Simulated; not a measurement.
# RuMn3N, PBE with spin-orbit coupling: a self-consistent calculation at fixed positions

Program: an electronic-structure code (development build), plane waves with its own PAW datasets. The cell is a known structure type with other elements put in, at an estimated volume. It was generated, and needn't be a real material.

## Input

Lengths are in Å, energies in eV and positions fractional. Keys for the starting density, mixing and convergence are left out.

```yaml
crystal:
  lattice:
    - [3.88662, 0.0, 0.0]
    - [0.0, 3.88662, 0.0]
    - [0.0, 0.0, 3.88662]
  atoms:
    - { symbol: Ru, position: [0.0, 0.0, 0.0] }
    - { symbol: Mn, position: [0.0, 0.5, 0.5] }
    - { symbol: Mn, position: [0.5, 0.0, 0.5] }
    - { symbol: Mn, position: [0.5, 0.5, 0.0] }
    - { symbol: "N", position: [0.5, 0.5, 0.5] }
kpoints:
  mp_grid: { grid: [5, 5, 5], shift: [0.5, 0.5, 0.5] }
magnetization:
  noncollinear: true
  spin_orbit: true
scf:
  occupations: { method: fermi_dirac }
hamiltonian:
  pseudopotentials: { kind: paw_fr }
  xc: pbe
basis:
  ecutwfc: 420
```

## Result

- Free energy: -17961.1354 eV per cell, -3592.2271 eV per atom (its zero depends on the PAW datasets)
- Energy extrapolated to zero smearing: -17961.0018 eV per cell
- Valence electrons: 66
- k-points at the start of the run: 10
- Spin: spinor wavefunctions, with every site's spin moment under 0.01 μB

Electrons near each atom are the smooth valence density's integral over a sphere (radii in Å: Ru 1.40, Mn 1.40, N 1.02). The spheres may overlap, only waves up to 11 Å⁻¹ are summed, and the values aren't ionic charges.

| Atom | Electrons |
|---|---|
| Ru 1 | 15.02 |
| Mn 2 | 15.05 |
| Mn 3 | 15.05 |
| Mn 4 | 15.05 |
| N 5 | 5.17 |

Long-wave Fourier components of the smooth valence density, as its integral over the cell times exp(-iG·r), in electrons:

| h k l | d, Å | Re | Im |
|---|---|---|---|
| 0 0 1 | 3.887 | -4.03 | 0.00 |
| 0 1 0 | 3.887 | -4.03 | 0.00 |
| 1 0 0 | 3.887 | -4.03 | 0.00 |
| 0 1 1 | 2.748 | 2.04 | 0.00 |
| 0 1 -1 | 2.748 | 2.04 | 0.00 |
| 1 0 1 | 2.748 | 2.04 | 0.00 |
| 1 0 -1 | 2.748 | 2.04 | 0.00 |
| 1 1 0 | 2.748 | 2.04 | 0.00 |
| 1 -1 0 | 2.748 | 2.04 | 0.00 |
| 1 1 1 | 2.244 | 29.3 | 0.00 |
| 1 1 -1 | 2.244 | 29.3 | 0.00 |
| 1 -1 1 | 2.244 | 29.3 | 0.00 |
| 1 -1 -1 | 2.244 | 29.3 | 0.00 |
| 0 0 2 | 1.943 | 29.1 | 0.00 |

A later search on this cell and these settings reached a state 194 meV per atom lower, so the state above isn't the ground state.
